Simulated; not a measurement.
# AuSr3O6, PBE: a self-consistent calculation at fixed positions

Program: an electronic-structure code (development build), plane waves with its own PAW datasets. The cell is a known structure type with other elements put in, then strained and with its atoms displaced. It was generated, and needn't be a real material.

## Input

Lengths are in Å, energies in eV and positions fractional. Keys for the starting density, mixing and convergence are left out.

```yaml
crystal:
  lattice:
    - [3.573397, -0.02301, -0.072806]
    - [-0.120868, 5.635851, 0.037395]
    - [-1.663961, -0.075433, 6.711288]
  atoms:
    - { symbol: Au, position: [0.978994, 0.002937, 0.98471] }
    - { symbol: Sr, position: [0.305168, 0.453794, 0.241925] }
    - { symbol: Sr, position: [0.570204, 0.498097, 0.730509] }
    - { symbol: O, position: [0.152718, 0.338486, 0.896853] }
    - { symbol: O, position: [0.746978, 0.68403, 0.136399] }
    - { symbol: O, position: [0.434828, 0.736585, 0.472712] }
    - { symbol: O, position: [0.557418, 0.254813, 0.516845] }
    - { symbol: O, position: [0.132983, 0.807834, 0.816384] }
    - { symbol: O, position: [0.829603, 0.208715, 0.19955] }
    - { symbol: Sr, position: [0.987857, 0.993102, 0.528441] }
kpoints:
  mp_grid: { grid: [5, 3, 3], shift: [0.0, 0.0, 0.5] }
magnetization:
  spin_polarized: false
scf:
  occupations: { method: fermi_dirac }
  lower_state_search: "off"
hamiltonian:
  pseudopotentials: { kind: paw }
  xc: pbe
basis:
  ecutwfc: 420
```

## Result

- Free energy: -27181.8757 eV per cell, -2718.1876 eV per atom (its zero depends on the PAW datasets)
- Energy extrapolated to zero smearing: -27181.6733 eV per cell
- Valence electrons: 85
- k-points at the start of the run: 23
- Spin: not polarised

Electrons near each atom are the smooth valence density's integral over a sphere (radii in Å: Au 1.40, Sr 1.40, O 0.95). The spheres may overlap, only waves up to 11 Å⁻¹ are summed, and the values aren't ionic charges.

| Atom | Electrons |
|---|---|
| Au 1 | 18.18 |
| Sr 2 | 8.64 |
| Sr 3 | 8.64 |
| O 4 | 5.59 |
| O 5 | 5.45 |
| O 6 | 5.63 |
| O 7 | 5.73 |
| O 8 | 5.75 |
| O 9 | 5.59 |
| Sr 10 | 8.48 |

Long-wave Fourier components of the smooth valence density, as its integral over the cell times exp(-iG·r), in electrons:

| h k l | d, Å | Re | Im |
|---|---|---|---|
| 0 0 1 | 6.676 | 9.11 | 1.53 |
| 0 1 0 | 5.635 | 6.30 | -2.12 |
| 0 1 -1 | 4.321 | 9.96 | -3.35 |
| 0 1 1 | 4.292 | 3.26 | 2.15 |
| 1 0 -1 | 3.453 | 16.0 | -1.12 |
| 1 0 0 | 3.450 | 10.3 | 0.58 |
| 0 0 2 | 3.338 | 9.67 | -0.07 |
| 1 -1 0 | 2.981 | 20.7 | 5.10 |
| 1 -1 -1 | 2.978 | 1.81 | 0.96 |
| 1 1 -1 | 2.912 | -2.25 | -5.75 |
| 1 1 0 | 2.905 | 23.8 | 3.13 |
| 0 1 -2 | 2.881 | 21.5 | -1.78 |
| 0 1 2 | 2.864 | 20.4 | 2.13 |
| 0 2 0 | 2.817 | 2.97 | 3.46 |

This state isn't known to be the ground state.
